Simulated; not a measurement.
# Fe2Cl2O2, a composed functional: a self-consistent calculation at fixed positions

Program: an electronic-structure code (development build), plane waves with its own PAW datasets. The cell is strained, with displaced atoms. It was generated, and needn't be a real material.

## Input

Lengths are in Å, energies in eV and positions fractional. Keys for the starting density, mixing and convergence are left out.

```yaml
crystal:
  lattice:
    - [3.669935, -0.00445, -0.018081]
    - [-0.009078, 7.827648, -0.111179]
    - [-0.015911, -0.04796, 3.251918]
  atoms:
    - { symbol: Fe, position: [0.970497, 0.098878, 0.517085], spin: 4.0 }
    - { symbol: Fe, position: [0.482737, 0.91905, 0.956254], spin: 4.0 }
    - { symbol: Cl, position: [0.978174, 0.317114, 0.010284] }
    - { symbol: Cl, position: [0.42283, 0.692178, 0.502611] }
    - { symbol: O, position: [0.999502, 0.923289, 0.974966] }
    - { symbol: O, position: [0.505678, 0.070426, 0.492483] }
kpoints:
  mp_grid: { grid: [5, 3, 6], shift: [0, 0, 0] }
magnetization:
  spin_polarized: true
scf:
  occupations: { method: fermi_dirac }
hamiltonian:
  pseudopotentials: { kind: paw }
  xc:
    exchange: pbe
    correlation: pbe
    exx: [{ coeff: 0.274, omega: 0.479 }, { coeff: 0.055 }]
basis:
  ecutwfc: 420
```

## Result

- Free energy: -12254.6068 eV per cell, -2042.4345 eV per atom (its zero depends on the PAW datasets)
- Energy extrapolated to zero smearing: -12254.6064 eV per cell
- Valence electrons: 58
- k-points at the start of the run: 46
- Spin: collinear
- Total spin moment of the cell: about 10.0 μB

Electrons near each atom are the smooth valence density's integral over a sphere (radii in Å: Fe 1.40, Cl 1.28, O 0.95). The spheres may overlap, only waves up to 11 Å⁻¹ are summed, and the values aren't ionic charges. The spin moments are the program's own, from other spheres that don't overlap.

| Atom | Electrons | Spin moment, μB |
|---|---|---|
| Fe 1 | 16.21 | 3.67 |
| Fe 2 | 16.33 | 3.75 |
| Cl 3 | 6.27 | 0.23 |
| Cl 4 | 6.26 | 0.24 |
| O 5 | 5.86 | 0.44 |
| O 6 | 5.93 | 0.40 |

Long-wave Fourier components of the smooth valence density, as its integral over the cell times exp(-iG·r), in electrons:

| h k l | d, Å | Re | Im |
|---|---|---|---|
| 0 1 0 | 7.825 | 30.5 | -1.02 |
| 0 2 0 | 3.913 | 10.1 | -0.60 |
| 1 0 0 | 3.670 | 0.31 | -0.30 |
| 1 -1 0 | 3.326 | -5.42 | 16.3 |
| 1 1 0 | 3.319 | 2.95 | -13.8 |
| 0 0 1 | 3.251 | -0.44 | 4.78 |
| 0 1 -1 | 3.033 | 1.54 | 4.95 |
| 0 1 1 | 2.972 | -1.41 | 13.2 |
| 1 -2 0 | 2.680 | -4.20 | 9.08 |
| 1 2 0 | 2.673 | -0.65 | -7.27 |
| 0 3 0 | 2.608 | 4.10 | 0.09 |
| 0 2 -1 | 2.537 | 3.63 | 25.6 |
| 0 2 1 | 2.466 | -0.01 | 29.1 |
| 1 0 -1 | 2.445 | -6.87 | -0.48 |

This state isn't known to be the ground state.
